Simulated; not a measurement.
# K2SeI6, a composed functional: a self-consistent calculation at fixed positions

Program: an electronic-structure code (development build), plane waves with its own PAW datasets. The cell is a known structure type with other elements put in, at an estimated volume, with no exact symmetry. It was generated, and needn't be a real material.

## Input

Lengths are in Å, energies in eV and positions fractional. Keys for the starting density, mixing and convergence are left out.

```yaml
crystal:
  lattice:
    - [-0.00507797, 5.61749873, 5.52880776]
    - [5.53788626, -0.03691258, 5.56064137]
    - [5.54224694, 5.65369401, -0.04127226]
  atoms:
    - { symbol: K, position: [0.244947, 0.259359, 0.257966] }
    - { symbol: K, position: [0.755478, 0.749908, 0.750687] }
    - { symbol: Se, position: [0.001256, 0.99392, 0.999601] }
    - { symbol: I, position: [0.761384, 0.255605, 0.23423] }
    - { symbol: I, position: [0.243592, 0.753981, 0.244798] }
    - { symbol: I, position: [0.239575, 0.761893, 0.754866] }
    - { symbol: I, position: [0.764964, 0.248039, 0.752839] }
    - { symbol: I, position: [0.243769, 0.249385, 0.756279] }
    - { symbol: I, position: [0.753874, 0.755893, 0.24226] }
kpoints:
  mp_grid: { grid: [3, 3, 3], shift: [0.0, 0.5, 0.0] }
magnetization:
  spin_polarized: false
scf:
  occupations: { method: fermi_dirac }
  lower_state_search: "off"
hamiltonian:
  pseudopotentials: { kind: paw }
  xc:
    exchange: { pbe: { weight: 1.0, kappa: 1.092, mu: 0.115 } }
    correlation: pbesol
basis:
  ecutwfc: 420
```

## Result

- Free energy: -53007.3347 eV per cell, -5889.7039 eV per atom (its zero depends on the PAW datasets)
- Energy extrapolated to zero smearing: -53007.3321 eV per cell
- Valence electrons: 136
- k-points at the start of the run: 14
- Spin: not polarised

Electrons near each atom are the smooth valence density's integral over a sphere (radii in Å: K 1.40, Se 1.40, I 1.40). The spheres may overlap, only waves up to 11 Å⁻¹ are summed, and the values aren't ionic charges.

| Atom | Electrons |
|---|---|
| K 1 | 7.79 |
| K 2 | 7.79 |
| Se 3 | 14.89 |
| I 4 | 15.08 |
| I 5 | 15.07 |
| I 6 | 15.10 |
| I 7 | 15.08 |
| I 8 | 15.07 |
| I 9 | 15.09 |

Long-wave Fourier components of the smooth valence density, as its integral over the cell times exp(-iG·r), in electrons:

| h k l | d, Å | Re | Im |
|---|---|---|---|
| 0 0 1 | 6.482 | 18.1 | 0.12 |
| 0 1 0 | 6.475 | 15.7 | 0.45 |
| 1 0 0 | 6.427 | 19.9 | -0.16 |
| 1 1 1 | 6.419 | 17.6 | 0.32 |
| 1 0 1 | 5.654 | 28.3 | 2.15 |
| 1 1 0 | 5.565 | 28.0 | -1.48 |
| 0 1 1 | 5.543 | 28.2 | 1.66 |
| 0 1 -1 | 3.992 | -0.30 | -0.90 |
| 1 -1 0 | 3.958 | -0.06 | -0.42 |
| 1 1 2 | 3.958 | -0.11 | -0.42 |
| 2 1 1 | 3.940 | 0.02 | 0.14 |
| 1 0 -1 | 3.930 | 0.04 | 0.20 |
| 1 2 1 | 3.924 | -0.27 | 1.49 |
| 1 0 2 | 3.411 | 11.7 | 0.10 |

This state isn't known to be the ground state.
